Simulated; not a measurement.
# PLiS4Cu, r2SCAN +U: a self-consistent calculation at fixed positions

Program: an electronic-structure code (development build), plane waves with its own PAW datasets. The cell is a known structure type with other elements put in, at an estimated volume. It was generated, and needn't be a real material.

## Input

Lengths are in Å, energies in eV and positions fractional. Keys for the starting density, mixing and convergence are left out.

```yaml
crystal:
  lattice:
    - [0.0, 5.77492627, 0.0]
    - [5.77492627, 0.0, 0.0]
    - [2.88746314, 2.88746314, -4.48568271]
  atoms:
    - { symbol: P, position: [0.75, 0.25, 0.5] }
    - { symbol: Li, position: [0.5, 0.5, 0.0] }
    - { symbol: S, position: [0.412, 0.9223, 0.7304] }
    - { symbol: S, position: [0.0777, 0.1424, 0.2696] }
    - { symbol: S, position: [0.8576, 0.3473, 0.7304] }
    - { symbol: S, position: [0.6527, 0.588, 0.2696] }
    - { symbol: Cu, position: [0.0, 0.0, 0.0] }
kpoints:
  mp_grid: { grid: [4, 4, 4], shift: [0.0, 0.0, 0.0] }
magnetization:
  spin_polarized: true
scf:
  occupations: { method: cold, width: 0.0698 }
hamiltonian:
  pseudopotentials: { kind: paw }
  xc: r2scan
  hubbard:
    projectors: all-electron-ortho-atomic
    sites: [{ species: Cu, l: d, u_eff: 5.62 }]
basis:
  ecutwfc: 500
```

## Result

- Free energy: -11221.7328 eV per cell, -1603.1047 eV per atom (its zero depends on the PAW datasets)
- Energy extrapolated to zero smearing: -11221.7342 eV per cell
- Valence electrons: 51
- k-points at the start of the run: 36 (the crystal's symmetry wasn't imposed)
- Spin: collinear
- Total spin moment of the cell: about 0.9 μB

Electrons near each atom are the smooth valence density's integral over a sphere (radii in Å: P 1.39, Li 1.40, S 1.32, Cu 1.40). The spheres may overlap, only waves up to 11 Å⁻¹ are summed, and the values aren't ionic charges. The spin moments are the program's own, from other spheres that don't overlap.

| Atom | Electrons | Spin moment, μB |
|---|---|---|
| P 1 | 5.52 | -0.01 |
| Li 2 | 2.86 | 0.01 |
| S 3 | 5.44 | 0.10 |
| S 4 | 5.44 | 0.10 |
| S 5 | 5.44 | 0.10 |
| S 6 | 5.44 | 0.10 |
| Cu 7 | 18.58 | 0.22 |

Eigenvalues of the Hubbard occupation matrices (spin up; spin down):

- Cu 7 3d: 0.99 0.99 0.99 0.99 1.00; 0.81 0.99 0.99 0.99 0.99

Long-wave Fourier components of the smooth valence density, as its integral over the cell times exp(-iG·r), in electrons:

| h k l | d, Å | Re | Im |
|---|---|---|---|
| 0 1 1 | 4.856 | 15.0 | 5.80 |
| 1 0 1 | 4.856 | 15.0 | -5.80 |
| 0 1 0 | 4.856 | 15.0 | -5.80 |
| 1 0 0 | 4.856 | 15.0 | 5.80 |
| 0 0 1 | 4.486 | 13.8 | 0.00 |
| 1 1 1 | 4.083 | 15.2 | 0.00 |
| 1 -1 0 | 4.083 | 15.2 | 0.00 |
| 1 1 2 | 3.020 | 18.1 | 10.0 |
| 1 -1 1 | 3.020 | 18.1 | -10.0 |
| 1 -1 -1 | 3.020 | 18.1 | 10.0 |
| 1 1 0 | 3.020 | 18.1 | -10.0 |
| 0 2 1 | 2.888 | 8.76 | 0.00 |
| 2 0 1 | 2.888 | 8.76 | 0.00 |
| 0 1 2 | 2.655 | 11.8 | -0.09 |

This state isn't known to be the ground state.
